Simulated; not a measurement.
# Br6Ta2, HSE06: a self-consistent calculation at fixed positions

Program: an electronic-structure code (development build), plane waves with its own PAW datasets. The cell is a known structure type with other elements put in, at an estimated volume. It was generated, and needn't be a real material.

## Input

Lengths are in Å, energies in eV and positions fractional. Keys for the starting density, mixing and convergence are left out.

```yaml
crystal:
  lattice:
    - [3.110445, 5.384468, 0.0]
    - [3.110445, -5.384468, 0.0]
    - [2.073355, 0.0, -5.953852]
  atoms:
    - { symbol: Br, position: [0.226, 0.226, 0.781] }
    - { symbol: Br, position: [0.774, 0.774, 0.219] }
    - { symbol: Br, position: [0.425, 0.075, 0.219] }
    - { symbol: Br, position: [0.925, 0.575, 0.781] }
    - { symbol: Br, position: [0.575, 0.925, 0.781] }
    - { symbol: Br, position: [0.075, 0.425, 0.219] }
    - { symbol: Ta, position: [0.167, 0.833, 0.0] }
    - { symbol: Ta, position: [0.833, 0.167, 0.0] }
kpoints:
  mp_grid: { grid: [2, 2, 2], shift: [0, 0, 0] }
magnetization:
  spin_polarized: false
scf:
  occupations: { method: fermi_dirac }
hamiltonian:
  pseudopotentials: { kind: paw }
  xc: hse06
basis:
  ecutwfc: 420
```

## Result

The hybrid ran on the mesh above. Its free energy and density were then corrected to a 4×4×3 mesh, by adding the change that a PBE run showed between the two meshes.

- Free energy: -36577.6101 eV per cell, -4572.2013 eV per atom (its zero depends on the PAW datasets)
- Valence electrons: 68
- k-points at the start of the run: 6
- Spin: not polarised

Electrons near each atom are the smooth valence density's integral over a sphere (radii in Å: Br 1.40, Ta 1.40). The spheres may overlap, only waves up to 11 Å⁻¹ are summed, and the values aren't ionic charges.

| Atom | Electrons |
|---|---|
| Br 1 | 6.40 |
| Br 2 | 6.40 |
| Br 3 | 6.42 |
| Br 4 | 6.42 |
| Br 5 | 6.42 |
| Br 6 | 6.42 |
| Ta 7 | 11.74 |
| Ta 8 | 11.74 |

Long-wave Fourier components of the smooth valence density, as the integral over the cell of the density times exp(-iG·r), in electrons:

| h k l | d, Å | Re | Im |
|---|---|---|---|
| 0 0 1 | 5.954 | 27.7 | 0.00 |
| 1 -1 0 | 5.385 | -12.1 | 0.00 |
| 0 1 0 | 5.157 | 11.5 | 0.00 |
| 1 0 0 | 5.157 | 11.5 | 0.00 |
| 0 1 1 | 4.612 | 10.4 | 0.00 |
| 1 0 1 | 4.612 | 10.4 | 0.00 |
| 1 -1 1 | 3.994 | -8.90 | 0.00 |
| 1 -1 -1 | 3.994 | -8.90 | 0.00 |
| 0 1 -1 | 3.438 | 7.13 | 0.00 |
| 1 0 -1 | 3.438 | 7.13 | 0.00 |
| 1 1 1 | 3.064 | 11.9 | 0.00 |
| 1 -2 0 | 3.063 | -12.6 | 0.00 |
| 2 -1 0 | 3.063 | -12.6 | 0.00 |
| 0 1 2 | 2.977 | 5.81 | 0.00 |

This state isn't known to be the ground state.
